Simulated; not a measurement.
# BrO8S2Au, PBE: a self-consistent calculation at fixed positions

Program: an electronic-structure code (development build), plane waves with its own PAW datasets. The cell is a known structure type with other elements put in, then strained and with its atoms displaced. It was generated, and needn't be a real material.

## Input

Lengths are in Å, energies in eV and positions fractional. Keys for the starting density, mixing and convergence are left out.

```yaml
crystal:
  lattice:
    - [4.042921, 0.074079, 0.041132]
    - [1.42965, 4.627136, -0.01438]
    - [0.351773, 1.993307, 8.287238]
  atoms:
    - { symbol: Br, position: [0.006899, 0.502976, 0.999543] }
    - { symbol: O, position: [0.313184, 0.976291, 0.857042] }
    - { symbol: O, position: [0.673711, 0.032026, 0.141152] }
    - { symbol: O, position: [0.223221, 0.239348, 0.58653] }
    - { symbol: O, position: [0.776146, 0.763731, 0.41064] }
    - { symbol: O, position: [0.527541, 0.367593, 0.749093] }
    - { symbol: O, position: [0.474132, 0.634813, 0.240585] }
    - { symbol: S, position: [0.451442, 0.1125, 0.727677] }
    - { symbol: S, position: [0.551077, 0.874309, 0.269324] }
    - { symbol: O, position: [0.238032, 0.092286, 0.313908] }
    - { symbol: O, position: [0.746865, 0.910992, 0.692504] }
    - { symbol: Au, position: [0.000641, 0.000929, 0.502784] }
kpoints:
  mp_grid: { grid: [5, 4, 2], shift: [0.5, 0.0, 0.5] }
magnetization:
  spin_polarized: false
scf:
  occupations: { method: fermi_dirac, width: 0.0404 }
  lower_state_search: "off"
hamiltonian:
  pseudopotentials: { kind: paw }
  xc: pbe
basis:
  ecutwfc: 420
```

## Result

- Free energy: -22259.7013 eV per cell, -1854.9751 eV per atom (its zero depends on the PAW datasets)
- Energy extrapolated to zero smearing: -22259.6597 eV per cell
- Valence electrons: 86
- k-points at the start of the run: 20
- Spin: not polarised

Electrons near each atom are the smooth valence density's integral over a sphere (radii in Å: Br 1.40, O 0.95, S 1.32, Au 1.40). The spheres may overlap, only waves up to 11 Å⁻¹ are summed, and the values aren't ionic charges.

| Atom | Electrons |
|---|---|
| Br 1 | 5.62 |
| O 2 | 6.11 |
| O 3 | 6.09 |
| O 4 | 6.05 |
| O 5 | 6.05 |
| O 6 | 5.97 |
| O 7 | 6.05 |
| S 8 | 12.19 |
| S 9 | 11.79 |
| O 10 | 6.07 |
| O 11 | 6.23 |
| Au 12 | 18.57 |

Long-wave Fourier components of the smooth valence density, as its integral over the cell times exp(-iG·r), in electrons:

| h k l | d, Å | Re | Im |
|---|---|---|---|
| 0 0 1 | 8.296 | -19.2 | 0.36 |
| 0 1 0 | 4.480 | 28.6 | -0.11 |
| 0 1 1 | 4.379 | -5.78 | 0.96 |
| 0 0 2 | 4.148 | -3.53 | -0.91 |
| 1 0 0 | 3.841 | -0.84 | -0.28 |
| 0 1 -1 | 3.614 | -25.3 | -0.04 |
| 1 0 -1 | 3.510 | -16.0 | -0.06 |
| 1 1 0 | 3.498 | -4.94 | -0.33 |
| 1 0 1 | 3.461 | -10.0 | 0.08 |
| 0 1 2 | 3.460 | -2.84 | -0.29 |
| 1 1 1 | 3.425 | -14.5 | 0.38 |
| 1 1 -1 | 3.053 | 0.52 | 0.23 |
| 1 1 2 | 2.914 | 17.4 | -0.37 |
| 1 0 -2 | 2.845 | 21.5 | -1.37 |

This state isn't known to be the ground state.
